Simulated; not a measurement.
# Pd4Pb2Tl2, r2SCAN: a self-consistent calculation at fixed positions

Program: an electronic-structure code (development build), plane waves with its own PAW datasets. The cell is a known structure type with other elements put in, then strained and with its atoms displaced. It was generated, and needn't be a real material.

## Input

Lengths are in Å, energies in eV and positions fractional. Keys for the starting density, mixing and convergence are left out.

```yaml
crystal:
  lattice:
    - [3.442666, 4.199978, -0.008137]
    - [3.578607, -4.312324, 0.085959]
    - [-1.767793, 0.084779, -5.32873]
  atoms:
    - { symbol: Pd, position: [0.961062, 0.946414, 0.465502] }
    - { symbol: Pd, position: [0.54589, 0.566012, 0.455563] }
    - { symbol: Pd, position: [0.150497, 0.65557, 0.12251] }
    - { symbol: Pd, position: [0.651369, 0.170459, 0.123787] }
    - { symbol: Pb, position: [0.134517, 0.126559, 0.999873] }
    - { symbol: Pb, position: [0.645179, 0.646704, 0.030659] }
    - { symbol: Tl, position: [0.51803, 0.063993, 0.575908] }
    - { symbol: Tl, position: [0.05052, 0.509065, 0.569828] }
kpoints:
  mp_grid: { grid: [4, 4, 4], shift: [0.0, 0.0, 0.0] }
magnetization:
  spin_polarized: false
scf:
  occupations: { method: fermi_dirac }
  lower_state_search: "off"
hamiltonian:
  pseudopotentials: { kind: paw }
  xc: r2scan
basis:
  ecutwfc: 500
```

## Result

- Free energy: -74703.1390 eV per cell, -9337.8924 eV per atom (its zero depends on the PAW datasets)
- Energy extrapolated to zero smearing: -74703.0858 eV per cell
- Valence electrons: 126
- k-points at the start of the run: 36
- Spin: not polarised

Electrons near each atom are the smooth valence density's integral over a sphere (radii in Å: Pd 1.40, Pb 1.40, Tl 1.40). The spheres may overlap, only waves up to 11 Å⁻¹ are summed, and the values aren't ionic charges.

| Atom | Electrons |
|---|---|
| Pd 1 | 17.44 |
| Pd 2 | 17.42 |
| Pd 3 | 17.41 |
| Pd 4 | 17.38 |
| Pb 5 | 12.07 |
| Pb 6 | 12.19 |
| Tl 7 | 11.37 |
| Tl 8 | 11.37 |

Long-wave Fourier components of the smooth valence density, as its integral over the cell times exp(-iG·r), in electrons:

| h k l | d, Å | Re | Im |
|---|---|---|---|
| 0 0 1 | 5.308 | -4.40 | -22.3 |
| 0 1 0 | 5.294 | -0.55 | 8.10 |
| 1 0 0 | 5.175 | 0.35 | 6.61 |
| 0 1 -1 | 4.394 | -4.70 | -9.96 |
| 1 -1 0 | 4.254 | 1.99 | -2.34 |
| 1 0 -1 | 4.251 | -3.68 | -6.89 |
| 1 -1 1 | 3.354 | -13.7 | 1.35 |
| 1 1 -1 | 3.345 | -13.8 | 13.2 |
| 1 0 1 | 3.327 | 4.04 | -3.54 |
| 0 1 1 | 3.323 | 4.50 | -4.25 |
| 1 1 0 | 3.319 | 13.4 | 12.3 |
| 1 -1 -1 | 3.285 | -11.7 | -5.24 |
| 0 1 -2 | 2.683 | 5.02 | 4.45 |
| 0 2 -1 | 2.678 | -20.2 | -28.5 |

This state isn't known to be the ground state.
